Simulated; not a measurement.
# O3VCu, r2SCAN +U: a self-consistent calculation at fixed positions

Program: an electronic-structure code (development build), plane waves with its own PAW datasets. The cell is strained, with displaced atoms. It was generated, and needn't be a real material.

## Input

Lengths are in Å, energies in eV and positions fractional. Keys for the starting density, mixing and convergence are left out.

```yaml
crystal:
  lattice:
    - [4.702504, 0.013504, -0.029316]
    - [2.262002, 4.765015, 0.003377]
    - [-2.300494, 1.132713, 4.094112]
  atoms:
    - { symbol: O, position: [0.35109, 0.230913, 0.972483], spin: 0.0 }
    - { symbol: V, position: [0.185139, 0.967117, 0.835384], spin: 2.0 }
    - { symbol: O, position: [0.990409, 0.774602, 0.546301], spin: 0.0 }
    - { symbol: O, position: [0.275156, 0.756237, 0.199301], spin: 0.0 }
    - { symbol: Cu, position: [0.230995, 0.415472, 0.372969], spin: -1.0 }
kpoints:
  mp_grid: { grid: [5, 4, 5], shift: [0.5, 0.0, 0.0] }
magnetization:
  spin_polarized: true
scf:
  occupations: { method: fermi_dirac }
hamiltonian:
  pseudopotentials: { kind: paw }
  xc: r2scan
  hubbard:
    projectors: all-electron-ortho-atomic
    sites: [{ species: Cu, l: d, u: 6.82, j: 0.53 }]
basis:
  ecutwfc: 500
```

## Result

- Free energy: -11248.5819 eV per cell, -2249.7164 eV per atom (its zero depends on the PAW datasets)
- Energy extrapolated to zero smearing: -11248.5682 eV per cell
- Valence electrons: 50
- k-points at the start of the run: 51
- Spin: collinear
- Total spin moment of the cell: about 0.0 μB

Electrons near each atom are the smooth valence density's integral over a sphere (radii in Å: O 0.95, V 1.40, Cu 1.40). The spheres may overlap, only waves up to 11 Å⁻¹ are summed, and the values aren't ionic charges. The spin moments are the program's own, from other spheres that don't overlap.

| Atom | Electrons | Spin moment, μB |
|---|---|---|
| O 1 | 5.50 | -0.07 |
| V 2 | 12.69 | 0.26 |
| O 3 | 5.52 | -0.11 |
| O 4 | 5.52 | -0.14 |
| Cu 5 | 18.10 | -0.02 |

Eigenvalues of the Hubbard occupation matrices (spin up; spin down):

- Cu 5 3d: 0.96 0.98 0.99 0.99 1.00; 0.97 0.98 0.99 1.00 1.00

Long-wave Fourier components of the smooth valence density, as its integral over the cell times exp(-iG·r), in electrons:

| h k l | d, Å | Re | Im |
|---|---|---|---|
| 0 1 0 | 4.578 | -2.76 | -0.95 |
| 0 0 1 | 4.075 | -4.58 | -5.94 |
| 1 0 -1 | 3.933 | 0.48 | -3.02 |
| 1 1 0 | 3.917 | -3.27 | 11.8 |
| 1 0 0 | 3.579 | 6.71 | -32.4 |
| 0 1 1 | 3.565 | 10.6 | 15.6 |
| 1 1 -1 | 3.514 | -6.21 | -20.8 |
| 0 1 -1 | 2.700 | 15.1 | -15.9 |
| 1 -1 -1 | 2.638 | -19.8 | -13.4 |
| 1 2 0 | 2.602 | 16.5 | -1.43 |
| 1 1 1 | 2.427 | 15.4 | -6.99 |
| 1 0 -2 | 2.414 | -17.4 | 2.11 |
| 2 1 -1 | 2.351 | -12.7 | -4.44 |
| 1 -1 0 | 2.316 | 6.32 | -0.54 |

This state isn't known to be the ground state.
